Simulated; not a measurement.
# Sc2Zn4, a composed functional: a self-consistent calculation at fixed positions

Program: an electronic-structure code (development build), plane waves with its own PAW datasets. The cell is a known structure type with other elements put in, then strained and with its atoms displaced. It was generated, and needn't be a real material.

## Input

Lengths are in Å, energies in eV and positions fractional. Keys for the starting density, mixing and convergence are left out.

```yaml
crystal:
  lattice:
    - [0.016752, 3.515733, 3.678418]
    - [3.839059, -0.00632, 3.70149]
    - [3.872251, 3.571997, -0.039512]
  atoms:
    - { symbol: Sc, position: [0.017654, 0.042724, 0.944927] }
    - { symbol: Sc, position: [0.294239, 0.22172, 0.247547] }
    - { symbol: Zn, position: [0.627698, 0.573994, 0.608179] }
    - { symbol: Zn, position: [0.164836, 0.627693, 0.540635] }
    - { symbol: Zn, position: [0.596227, 0.644579, 0.108882] }
    - { symbol: Zn, position: [0.613374, 0.198149, 0.640679] }
kpoints:
  mp_grid: { grid: [3, 3, 3], shift: [0, 0, 0] }
magnetization:
  spin_polarized: false
scf:
  occupations: { method: fermi_dirac }
hamiltonian:
  pseudopotentials: { kind: paw }
  xc:
    exchange: hjs_pbesol
    correlation: pbesol
    exx: { coeff: 0.206, omega: 0.225 }
basis:
  ecutwfc: 420
```

## Result

The hybrid ran on the mesh above. Its free energy and density were then corrected to a 4×4×4 mesh, by adding the change that a PBEsol run showed between the two meshes.

- Free energy: -17393.6803 eV per cell, -2898.9467 eV per atom (its zero depends on the PAW datasets)
- Valence electrons: 70
- k-points at the start of the run: 14
- Spin: not polarised

Electrons near each atom are the smooth valence density's integral over a sphere (radii in Å: Sc 1.40, Zn 1.40). The spheres may overlap, only waves up to 11 Å⁻¹ are summed, and the values aren't ionic charges.

| Atom | Electrons |
|---|---|
| Sc 1 | 9.45 |
| Sc 2 | 9.47 |
| Zn 3 | 11.90 |
| Zn 4 | 11.61 |
| Zn 5 | 11.52 |
| Zn 6 | 11.96 |

Long-wave Fourier components of the smooth valence density, as its integral over the cell times exp(-iG·r), in electrons:

| h k l | d, Å | Re | Im |
|---|---|---|---|
| 0 0 1 | 4.317 | -8.29 | 4.88 |
| 0 1 0 | 4.267 | -9.55 | -0.05 |
| 1 1 1 | 4.255 | -7.91 | -2.62 |
| 1 0 0 | 4.228 | -11.7 | 2.12 |
| 0 1 1 | 3.847 | 14.1 | -0.23 |
| 1 1 0 | 3.709 | 8.94 | -2.59 |
| 1 0 1 | 3.546 | -4.61 | 2.88 |
| 1 0 -1 | 2.676 | 12.5 | 1.23 |
| 1 2 1 | 2.665 | 15.9 | 2.16 |
| 1 1 2 | 2.625 | 8.32 | -3.29 |
| 1 -1 0 | 2.590 | 10.7 | -3.95 |
| 0 1 -1 | 2.586 | 9.06 | -0.14 |
| 2 1 1 | 2.542 | 9.71 | -6.22 |
| 0 1 2 | 2.309 | 0.99 | 25.0 |

This state isn't known to be the ground state.
